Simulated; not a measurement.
# Cs2YCl6Na, r2SCAN: a self-consistent calculation at fixed positions

Program: an electronic-structure code (development build), plane waves with its own PAW datasets. The cell is strained, with displaced atoms. It was generated, and needn't be a real material.

## Input

Lengths are in Å, energies in eV and positions fractional. Keys for the starting density, mixing and convergence are left out.

```yaml
crystal:
  lattice:
    - [-0.012244, 5.198893, 5.176613]
    - [5.264185, -0.027053, 5.191422]
    - [5.243691, 5.193207, -0.006558]
  atoms:
    - { symbol: Cs, position: [0.247065, 0.233021, 0.25217] }
    - { symbol: Cs, position: [0.762425, 0.72823, 0.760952] }
    - { symbol: "Y", position: [0.997091, 0.009972, 0.009591] }
    - { symbol: Cl, position: [0.764869, 0.239377, 0.250195] }
    - { symbol: Cl, position: [0.245247, 0.757789, 0.228868] }
    - { symbol: Cl, position: [0.260963, 0.759494, 0.747115] }
    - { symbol: Cl, position: [0.773441, 0.252146, 0.742486] }
    - { symbol: Cl, position: [0.26258, 0.212404, 0.758001] }
    - { symbol: Cl, position: [0.765793, 0.77126, 0.216836] }
    - { symbol: Na, position: [0.497346, 0.485556, 0.525282] }
kpoints:
  mp_grid: { grid: [3, 3, 3], shift: [0.0, 0.5, 0.0] }
magnetization:
  spin_polarized: false
scf:
  occupations: { method: fermi_dirac }
  lower_state_search: "off"
hamiltonian:
  pseudopotentials: { kind: paw }
  xc: r2scan
basis:
  ecutwfc: 500
```

## Result

- Free energy: -23245.3027 eV per cell, -2324.5303 eV per atom (its zero depends on the PAW datasets)
- Energy extrapolated to zero smearing: -23245.3027 eV per cell
- Valence electrons: 80
- k-points at the start of the run: 14
- Spin: not polarised

Electrons near each atom are the smooth valence density's integral over a sphere (radii in Å: Cs 1.40, Y 1.40, Cl 1.28, Na 1.40). The spheres may overlap, only waves up to 11 Å⁻¹ are summed, and the values aren't ionic charges.

| Atom | Electrons |
|---|---|
| Cs 1 | 6.68 |
| Cs 2 | 6.68 |
| Y 3 | 9.09 |
| Cl 4 | 6.31 |
| Cl 5 | 6.32 |
| Cl 6 | 6.28 |
| Cl 7 | 6.30 |
| Cl 8 | 6.33 |
| Cl 9 | 6.31 |
| Na 10 | 8.33 |

Long-wave Fourier components of the smooth valence density, as the integral over the cell of the density times exp(-iG·r), in electrons:

| h k l | d, Å | Re | Im |
|---|---|---|---|
| 0 1 0 | 6.050 | 3.61 | -1.13 |
| 1 0 0 | 6.027 | 2.55 | -0.12 |
| 0 0 1 | 6.019 | 2.98 | 0.96 |
| 1 1 1 | 6.008 | 2.41 | -0.45 |
| 0 1 1 | 5.260 | 15.2 | -0.50 |
| 1 0 1 | 5.210 | 15.3 | -1.91 |
| 1 1 0 | 5.187 | 15.4 | -2.09 |
| 1 -1 0 | 3.713 | 12.7 | -1.52 |
| 1 2 1 | 3.696 | 13.0 | 0.15 |
| 1 0 -1 | 3.691 | 12.9 | 2.86 |
| 1 1 2 | 3.690 | 12.7 | -1.68 |
| 0 1 -1 | 3.683 | 13.0 | 4.43 |
| 2 1 1 | 3.668 | 12.9 | -1.03 |
| 0 2 1 | 3.173 | -0.44 | -0.90 |

This state isn't known to be the ground state.
